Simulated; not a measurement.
# Mn3IrN, PBEsol with spin-orbit coupling: a self-consistent calculation at fixed positions

Program: an electronic-structure code (development build), plane waves with its own PAW datasets. The cell is a crystal's, with a point defect. It was generated, and needn't be a real material.

## Input

Lengths are in Å, energies in eV and positions fractional. Keys for the starting density, mixing and convergence are left out.

```yaml
crystal:
  lattice:
    - [3.95725, 0.100323, -0.021469]
    - [0.100323, 3.923953, 0.052239]
    - [-0.021469, 0.052239, 3.794722]
  atoms:
    - { symbol: Mn, position: [0.019856, 0.989859, 0.013075], spin: 4.5, spin_axis: [0.99966, 0.02534, -0.00542] }
    - { symbol: Ir, position: [0.973333, 0.472662, 0.492645], spin: 1, spin_axis: [0.99966, 0.02534, -0.00542] }
    - { symbol: Mn, position: [0.534141, 0.031333, 0.488651], spin: 4.5, spin_axis: [0.99966, 0.02534, -0.00542] }
    - { symbol: Mn, position: [0.498759, 0.511789, 7.7e-05], spin: 4.5, spin_axis: [0.99966, 0.02534, -0.00542] }
    - { symbol: "N", position: [0.525354, 0.538017, 0.477011] }
kpoints:
  mp_grid: { grid: [5, 5, 5], shift: [0.5, 0.5, 0.5] }
magnetization:
  noncollinear: true
  spin_orbit: true
scf:
  occupations: { method: fermi_dirac, width: 0.0228 }
hamiltonian:
  pseudopotentials: { kind: paw_fr }
  xc: pbesol
basis:
  ecutwfc: 420
```

## Result

- Free energy: -23814.8788 eV per cell, -4762.9758 eV per atom (its zero depends on the PAW datasets)
- Energy extrapolated to zero smearing: -23814.8751 eV per cell
- Valence electrons: 67
- k-points at the start of the run: 125
- Spin: spinor wavefunctions
- Total spin moment of the cell: about (0.5, -1.3, -0.2) μB

Electrons near each atom are the smooth valence density's integral over a sphere (radii in Å: Mn 1.40, Ir 1.40, N 1.02). The spheres may overlap, only waves up to 11 Å⁻¹ are summed, and the values aren't ionic charges. The spin moments are the program's own, under a smooth weight round each atom that overlaps its neighbours', so an atom can show some of a neighbour's spin and they needn't add up to the total.

| Atom | Electrons | Spin moment (x, y, z), μB |
|---|---|---|
| Mn 1 | 14.42 | 1.23, -2.95, -0.31 |
| Ir 2 | 16.59 | 0.08, -0.02, 0.00 |
| Mn 3 | 15.10 | 0.27, 2.17, 0.21 |
| Mn 4 | 15.30 | -1.18, -0.28, -0.05 |
| N 5 | 5.44 | -0.05, 0.07, 0.00 |

Long-wave Fourier components of the smooth valence density, as its integral over the cell times exp(-iG·r), in electrons:

| h k l | d, Å | Re | Im |
|---|---|---|---|
| 1 0 0 | 3.953 | -3.50 | 3.65 |
| 0 1 0 | 3.919 | -4.11 | -1.89 |
| 0 0 1 | 3.793 | -3.95 | -2.93 |
| 1 1 0 | 2.857 | 4.86 | -1.66 |
| 0 1 1 | 2.764 | 2.06 | 3.47 |
| 1 0 -1 | 2.754 | 3.26 | -5.34 |
| 1 0 1 | 2.721 | 3.65 | -5.43 |
| 1 -1 0 | 2.715 | 3.55 | -0.56 |
| 0 1 -1 | 2.689 | 1.99 | 4.65 |
| 1 1 1 | 2.295 | 29.0 | -1.29 |
| 1 1 -1 | 2.270 | 28.8 | -0.93 |
| 1 -1 -1 | 2.237 | 29.2 | -1.09 |
| 1 -1 1 | 2.180 | 28.2 | -1.31 |
| 2 0 0 | 1.977 | 28.5 | -3.52 |

This state isn't known to be the ground state.
